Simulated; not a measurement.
# Au2SrSi2, LDA with spin-orbit coupling: a self-consistent calculation at fixed positions

Program: an electronic-structure code (development build), plane waves with its own PAW datasets. The cell is a known structure type with other elements put in, at an estimated volume, with no exact symmetry. It was generated, and needn't be a real material.

## Input

Lengths are in Å, energies in eV and positions fractional. Keys for the starting density, mixing and convergence are left out.

```yaml
crystal:
  lattice:
    - [-0.01442087, 4.39903137, 0.01327027]
    - [4.37995735, -0.01442087, 0.02535711]
    - [2.1533492, 2.17690929, -5.07118961]
  atoms:
    - { symbol: Au, position: [0.635894, 0.225193, 0.543603] }
    - { symbol: Au, position: [0.261849, 0.692923, 0.504055] }
    - { symbol: Sr, position: [0.965649, 0.995262, 0.967133] }
    - { symbol: Si, position: [0.338956, 0.32012, 0.281906] }
    - { symbol: Si, position: [0.57677, 0.641392, 0.761943] }
kpoints:
  mp_grid: { grid: [5, 5, 4], shift: [0.5, 0.5, 0.0] }
magnetization:
  noncollinear: true
  spin_orbit: true
scf:
  occupations: { method: fermi_dirac, width: 0.1134 }
hamiltonian:
  pseudopotentials: { kind: paw_fr }
  xc: lda
basis:
  ecutwfc: 420
```

## Result

- Free energy: -30466.1414 eV per cell, -6093.2283 eV per atom (its zero depends on the PAW datasets)
- Energy extrapolated to zero smearing: -30466.1078 eV per cell
- Valence electrons: 56
- k-points at the start of the run: 51
- Spin: spinor wavefunctions, with every site's spin moment under 0.01 μB

Electrons near each atom are the smooth valence density's integral over a sphere (radii in Å: Au 1.40, Sr 1.40, Si 1.40). The spheres may overlap, only waves up to 11 Å⁻¹ are summed, and the values aren't ionic charges.

| Atom | Electrons |
|---|---|
| Au 1 | 18.22 |
| Au 2 | 18.18 |
| Sr 3 | 8.13 |
| Si 4 | 3.59 |
| Si 5 | 3.59 |

Long-wave Fourier components of the smooth valence density, as its integral over the cell times exp(-iG·r), in electrons:

| h k l | d, Å | Re | Im |
|---|---|---|---|
| 0 0 1 | 5.090 | -24.3 | 6.25 |
| 1 0 0 | 4.047 | -7.24 | -2.93 |
| 0 1 0 | 4.040 | 1.32 | -0.81 |
| 1 0 1 | 4.029 | 10.7 | 3.55 |
| 0 1 1 | 4.006 | 9.19 | 2.19 |
| 1 -1 0 | 3.114 | -14.2 | -0.13 |
| 1 1 1 | 3.093 | -15.0 | -7.24 |
| 0 1 -1 | 2.698 | 4.70 | -0.58 |
| 1 0 -1 | 2.695 | 14.3 | 5.19 |
| 1 0 2 | 2.679 | 1.26 | 2.26 |
| 0 1 2 | 2.667 | -2.72 | 1.85 |
| 1 -1 1 | 2.661 | 22.4 | -0.17 |
| 1 1 0 | 2.658 | 20.1 | 11.7 |
| 1 -1 -1 | 2.652 | 20.6 | 3.55 |

This state isn't known to be the ground state.
